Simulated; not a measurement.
# CeNd, PBE: a self-consistent calculation at fixed positions

Program: an electronic-structure code (development build), plane waves with its own PAW datasets. The cell is a known structure type with other elements put in, at an estimated volume. It was generated, and needn't be a real material.

## Input

Lengths are in Å, energies in eV and positions fractional. Keys for the starting density, mixing and convergence are left out.

```yaml
crystal:
  lattice:
    - [3.895073, 0.0, 0.0]
    - [0.0, 3.895073, 0.0]
    - [0.0, 0.0, 3.895073]
  atoms:
    - { symbol: Ce, position: [0.5, 0.5, 0.5] }
    - { symbol: Nd, position: [0.0, 0.0, 0.0] }
kpoints:
  mp_grid: { grid: [5, 5, 5], shift: [0.0, 0.0, 0.0] }
magnetization:
  spin_polarized: false
scf:
  occupations: { method: tetrahedron }
  lower_state_search: "off"
hamiltonian:
  pseudopotentials: { kind: paw }
  xc: pbe
basis:
  ecutwfc: 420
```

## Result

- Free energy: -13904.4917 eV per cell, -6952.2458 eV per atom (its zero depends on the PAW datasets)
- Valence electrons: 26
- k-points at the start of the run: 10
- Spin: not polarised

Electrons near each atom are the smooth valence density's integral over a sphere (radii in Å: Ce 1.40, Nd 1.40). The spheres may overlap, only waves up to 11 Å⁻¹ are summed, and the values aren't ionic charges.

| Atom | Electrons |
|---|---|
| Ce 1 | 9.46 |
| Nd 2 | 11.68 |

Long-wave Fourier components of the smooth valence density, as its integral over the cell times exp(-iG·r), in electrons:

| h k l | d, Å | Re | Im |
|---|---|---|---|
| 0 0 1 | 3.895 | 2.05 | 0.00 |
| 0 1 0 | 3.895 | 2.05 | 0.00 |
| 1 0 0 | 3.895 | 2.05 | 0.00 |
| 0 1 1 | 2.754 | 9.62 | 0.00 |
| 0 1 -1 | 2.754 | 9.62 | 0.00 |
| 1 0 1 | 2.754 | 9.62 | 0.00 |
| 1 0 -1 | 2.754 | 9.62 | 0.00 |
| 1 1 0 | 2.754 | 9.62 | 0.00 |
| 1 -1 0 | 2.754 | 9.62 | 0.00 |
| 1 1 1 | 2.249 | 1.75 | 0.00 |
| 1 1 -1 | 2.249 | 1.75 | 0.00 |
| 1 -1 1 | 2.249 | 1.75 | 0.00 |
| 1 -1 -1 | 2.249 | 1.75 | 0.00 |
| 0 0 2 | 1.948 | 4.37 | 0.00 |

This state isn't known to be the ground state.
